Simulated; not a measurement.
# CrO2H, a composed functional: a self-consistent calculation at fixed positions

Program: an electronic-structure code (development build), plane waves with its own PAW datasets. The cell is a slab in vacuum. It was generated, and needn't be a real material.

## Input

Lengths are in Å, energies in eV and positions fractional. Keys for the starting density, mixing and convergence are left out.

```yaml
crystal:
  lattice:
    - [3.015251, 0.0, 0.0]
    - [-1.480902, 2.601878, 0.0]
    - [0.0, 0.0, 20.58716969]
  atoms:
    - { symbol: Cr, position: [0.978089, 0.028535, 0.41287851] }
    - { symbol: O, position: [0.285061, 0.649998, 0.58712149] }
    - { symbol: O, position: [0.297383, 0.676236, 0.46998765] }
    - { symbol: H, position: [0.294413, 0.664373, 0.51445712] }
kpoints:
  mp_grid: { grid: [7, 7, 1], shift: [0.0, 0.5, 0.0] }
magnetization:
  spin_polarized: false
scf:
  occupations: { method: fermi_dirac, width: 0.0428 }
  lower_state_search: "off"
hamiltonian:
  pseudopotentials: { kind: paw }
  xc: { exchange: rpw86, correlation: lda }
efield:
  axis: 3
  dipole_correction: true
basis:
  ecutwfc: 420
```

## Result

- Free energy: -4598.3734 eV per cell, -1149.5934 eV per atom (its zero depends on the PAW datasets)
- Energy extrapolated to zero smearing: -4598.3549 eV per cell
- Valence electrons: 27
- k-points at the start of the run: 25
- Spin: not polarised

Electrons near each atom are the smooth valence density's integral over a sphere (radii in Å: Cr 1.40, O 0.95, H 0.66). The spheres may overlap, only waves up to 11 Å⁻¹ are summed, and the values aren't ionic charges.

| Atom | Electrons |
|---|---|
| Cr 1 | 13.10 |
| O 2 | 5.14 |
| O 3 | 5.89 |
| H 4 | 1.23 |

Long-wave Fourier components of the smooth valence density, as its integral over the cell times exp(-iG·r), in electrons:

| h k l | d, Å | Re | Im |
|---|---|---|---|
| 0 0 1 | 20.587 | -23.7 | -5.07 |
| 0 0 2 | 10.294 | 15.1 | 8.62 |
| 0 0 3 | 6.862 | -4.22 | -9.84 |
| 0 0 4 | 5.147 | -5.39 | 8.79 |
| 0 0 5 | 4.117 | 11.1 | -6.24 |
| 0 0 6 | 3.431 | -12.0 | 3.22 |
| 0 0 7 | 2.941 | 8.85 | -0.66 |
| 1 0 0 | 2.620 | 6.14 | -6.94 |
| 0 1 0 | 2.602 | 3.90 | 5.60 |
| 1 0 1 | 2.599 | -3.20 | 1.94 |
| 1 0 -1 | 2.599 | -6.93 | 10.9 |
| 1 -1 0 | 2.597 | 2.14 | 8.57 |
| 0 1 1 | 2.581 | -4.82 | -10.3 |
| 0 1 -1 | 2.581 | -1.32 | -0.19 |

This state isn't known to be the ground state.
